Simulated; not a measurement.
# O6TaYSr2, HSE06: a self-consistent calculation at fixed positions

Program: an electronic-structure code (development build), plane waves with its own PAW datasets. The cell is a known structure type with other elements put in, at an estimated volume. It was generated, and needn't be a real material.

## Input

Lengths are in Å, energies in eV and positions fractional. Keys for the starting density, mixing and convergence are left out.

```yaml
crystal:
  lattice:
    - [0.0, 5.798648, 0.0]
    - [5.798648, 0.0, 0.0]
    - [2.899324, 2.899324, -4.112389]
  atoms:
    - { symbol: O, position: [0.278, 0.242, 0.0] }
    - { symbol: O, position: [0.242, 0.722, 0.0] }
    - { symbol: O, position: [0.722, 0.758, 0.0] }
    - { symbol: O, position: [0.758, 0.278, 0.0] }
    - { symbol: Ta, position: [0.5, 0.5, 0.0] }
    - { symbol: O, position: [0.269, 0.269, 0.462] }
    - { symbol: O, position: [0.731, 0.731, 0.538] }
    - { symbol: "Y", position: [0.0, 0.0, 0.0] }
    - { symbol: Sr, position: [0.75, 0.25, 0.5] }
    - { symbol: Sr, position: [0.25, 0.75, 0.5] }
kpoints:
  mp_grid: { grid: [2, 2, 3], shift: [0, 0, 0] }
magnetization:
  spin_polarized: false
scf:
  occupations: { method: cold, width: 0.1316 }
hamiltonian:
  pseudopotentials: { kind: paw }
  xc: hse06
basis:
  ecutwfc: 420
```

## Result

The hybrid ran on the mesh above. Its free energy and density were then corrected to a 4×4×5 mesh, by adding the change that a PBE run showed between the two meshes.

- Free energy: -24297.4884 eV per cell, -2429.7488 eV per atom (its zero depends on the PAW datasets)
- Valence electrons: 80
- k-points at the start of the run: 8
- Spin: not polarised

Electrons near each atom are the smooth valence density's integral over a sphere (radii in Å: O 0.95, Ta 1.40, Y 1.40, Sr 1.40). The spheres may overlap, only waves up to 11 Å⁻¹ are summed, and the values aren't ionic charges.

| Atom | Electrons |
|---|---|
| O 1 | 5.81 |
| O 2 | 5.81 |
| O 3 | 5.81 |
| O 4 | 5.81 |
| Ta 5 | 12.25 |
| O 6 | 5.83 |
| O 7 | 5.83 |
| Y 8 | 9.40 |
| Sr 9 | 7.95 |
| Sr 10 | 7.95 |

Long-wave Fourier components of the smooth valence density, as its integral over the cell times exp(-iG·r), in electrons:

| h k l | d, Å | Re | Im |
|---|---|---|---|
| 0 1 0 | 4.739 | -4.22 | 0.00 |
| 0 1 1 | 4.739 | -4.22 | 0.00 |
| 1 0 0 | 4.739 | -4.22 | 0.00 |
| 1 0 1 | 4.739 | -4.22 | 0.00 |
| 0 0 1 | 4.112 | 14.1 | 0.00 |
| 1 1 1 | 4.100 | 13.5 | 0.00 |
| 1 -1 0 | 4.100 | 13.5 | 0.00 |
| 1 1 0 | 2.904 | 11.2 | 0.00 |
| 1 1 2 | 2.904 | 11.2 | 0.00 |
| 1 -1 1 | 2.904 | 11.2 | 0.00 |
| 1 -1 -1 | 2.904 | 11.2 | 0.00 |
| 0 2 1 | 2.899 | 11.7 | 0.00 |
| 2 0 1 | 2.899 | 11.7 | 0.00 |
| 0 1 2 | 2.478 | 1.00 | 0.00 |

This state isn't known to be the ground state.
